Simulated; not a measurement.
# Rh2NSi2, a composed functional: a self-consistent calculation at fixed positions

Program: an electronic-structure code (development build), plane waves with its own PAW datasets. The cell is a known structure type with other elements put in, at an estimated volume. It was generated, and needn't be a real material.

## Input

Lengths are in Å, energies in eV and positions fractional. Keys for the starting density, mixing and convergence are left out.

```yaml
crystal:
  lattice:
    - [0.0, 3.790399, 0.0]
    - [3.790399, 0.0, 0.0]
    - [1.895199, 1.895199, -4.730909]
  atoms:
    - { symbol: Rh, position: [0.75, 0.25, 0.5] }
    - { symbol: Rh, position: [0.25, 0.75, 0.5] }
    - { symbol: "N", position: [0.0, 0.0, 0.0] }
    - { symbol: Si, position: [0.383, 0.383, 0.234] }
    - { symbol: Si, position: [0.617, 0.617, 0.766] }
kpoints:
  mp_grid: { grid: [5, 5, 4], shift: [0.5, 0.5, 0.0] }
magnetization:
  spin_polarized: false
scf:
  occupations: { method: fermi_dirac, width: 0.0212 }
  lower_state_search: "off"
hamiltonian:
  pseudopotentials: { kind: paw }
  xc: { exchange: r2scan, correlation: pbesol }
basis:
  ecutwfc: 500
```

## Result

- Free energy: -14511.1864 eV per cell, -2902.2373 eV per atom (its zero depends on the PAW datasets)
- Energy extrapolated to zero smearing: -14511.1851 eV per cell
- Valence electrons: 47
- k-points at the start of the run: 33
- Spin: not polarised

Electrons near each atom are the smooth valence density's integral over a sphere (radii in Å: Rh 1.40, N 1.02, Si 1.40). The spheres may overlap, only waves up to 11 Å⁻¹ are summed, and the values aren't ionic charges.

| Atom | Electrons |
|---|---|
| Rh 1 | 16.89 |
| Rh 2 | 16.89 |
| N 3 | 4.27 |
| Si 4 | 4.23 |
| Si 5 | 4.23 |

Long-wave Fourier components of the smooth valence density, as its integral over the cell times exp(-iG·r), in electrons:

| h k l | d, Å | Re | Im |
|---|---|---|---|
| 0 0 1 | 4.731 | -23.1 | 0.00 |
| 0 1 0 | 3.519 | 1.39 | 0.00 |
| 0 1 1 | 3.519 | 1.40 | 0.00 |
| 1 0 0 | 3.519 | 1.39 | 0.00 |
| 1 0 1 | 3.519 | 1.40 | 0.00 |
| 1 1 1 | 2.680 | -15.0 | 0.00 |
| 1 -1 0 | 2.680 | -15.0 | 0.00 |
| 0 1 2 | 2.424 | 3.29 | 0.00 |
| 0 1 -1 | 2.424 | 3.29 | 0.00 |
| 1 0 2 | 2.424 | 3.29 | 0.00 |
| 1 0 -1 | 2.424 | 3.29 | 0.00 |
| 0 0 2 | 2.365 | 18.9 | 0.00 |
| 1 1 2 | 2.332 | 19.1 | 0.00 |
| 1 -1 1 | 2.332 | 19.1 | 0.00 |

This state isn't known to be the ground state.
